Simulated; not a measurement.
# CaAg, PBE: a self-consistent calculation at fixed positions

Program: an electronic-structure code (development build), plane waves with its own PAW datasets. The cell is a known structure type with other elements put in, then strained and with its atoms displaced. It was generated, and needn't be a real material.

## Input

Lengths are in Å, energies in eV and positions fractional. Keys for the starting density, mixing and convergence are left out.

```yaml
crystal:
  lattice:
    - [0.025611, 3.035641, 3.0415]
    - [3.033813, 0.001584, 3.065527]
    - [3.005975, 3.03183, 0.029422]
  atoms:
    - { symbol: Ca, position: [0.04136, 0.006909, 0.015208] }
    - { symbol: Ag, position: [0.574694, 0.521914, 0.436704] }
kpoints:
  mp_grid: { grid: [5, 5, 5], shift: [0.5, 0.5, 0.5] }
magnetization:
  spin_polarized: false
scf:
  occupations: { method: fermi_dirac }
  lower_state_search: "off"
hamiltonian:
  pseudopotentials: { kind: paw }
  xc: pbe
basis:
  ecutwfc: 420
```

## Result

- Free energy: -9407.6225 eV per cell, -4703.8112 eV per atom (its zero depends on the PAW datasets)
- Energy extrapolated to zero smearing: -9407.5978 eV per cell
- Valence electrons: 29
- k-points at the start of the run: 63
- Spin: not polarised

Electrons near each atom are the smooth valence density's integral over a sphere (radii in Å: Ca 1.40, Ag 1.40). The spheres may overlap, only waves up to 11 Å⁻¹ are summed, and the values aren't ionic charges.

| Atom | Electrons |
|---|---|
| Ca 1 | 8.44 |
| Ag 2 | 18.09 |

Long-wave Fourier components of the smooth valence density, as the integral over the cell of the density times exp(-iG·r), in electrons:

| h k l | d, Å | Re | Im |
|---|---|---|---|
| 1 1 1 | 3.516 | -7.92 | 0.46 |
| 0 1 0 | 3.514 | -7.59 | 1.65 |
| 1 0 0 | 3.477 | -6.37 | 4.69 |
| 0 0 1 | 3.471 | -6.59 | -6.00 |
| 1 1 0 | 3.038 | 15.8 | -8.94 |
| 1 0 1 | 3.033 | 17.9 | -2.85 |
| 0 1 1 | 3.007 | 17.7 | 2.49 |
| 1 2 1 | 2.156 | 12.3 | -4.84 |
| 2 1 1 | 2.148 | 10.3 | -8.19 |
| 0 1 -1 | 2.145 | 11.8 | -4.46 |
| 1 -1 0 | 2.136 | 12.5 | -3.81 |
| 1 1 2 | 2.135 | 12.4 | -0.17 |
| 1 0 -1 | 2.119 | 9.68 | -7.51 |
| 2 2 1 | 1.840 | -2.66 | 3.31 |

This state isn't known to be the ground state.
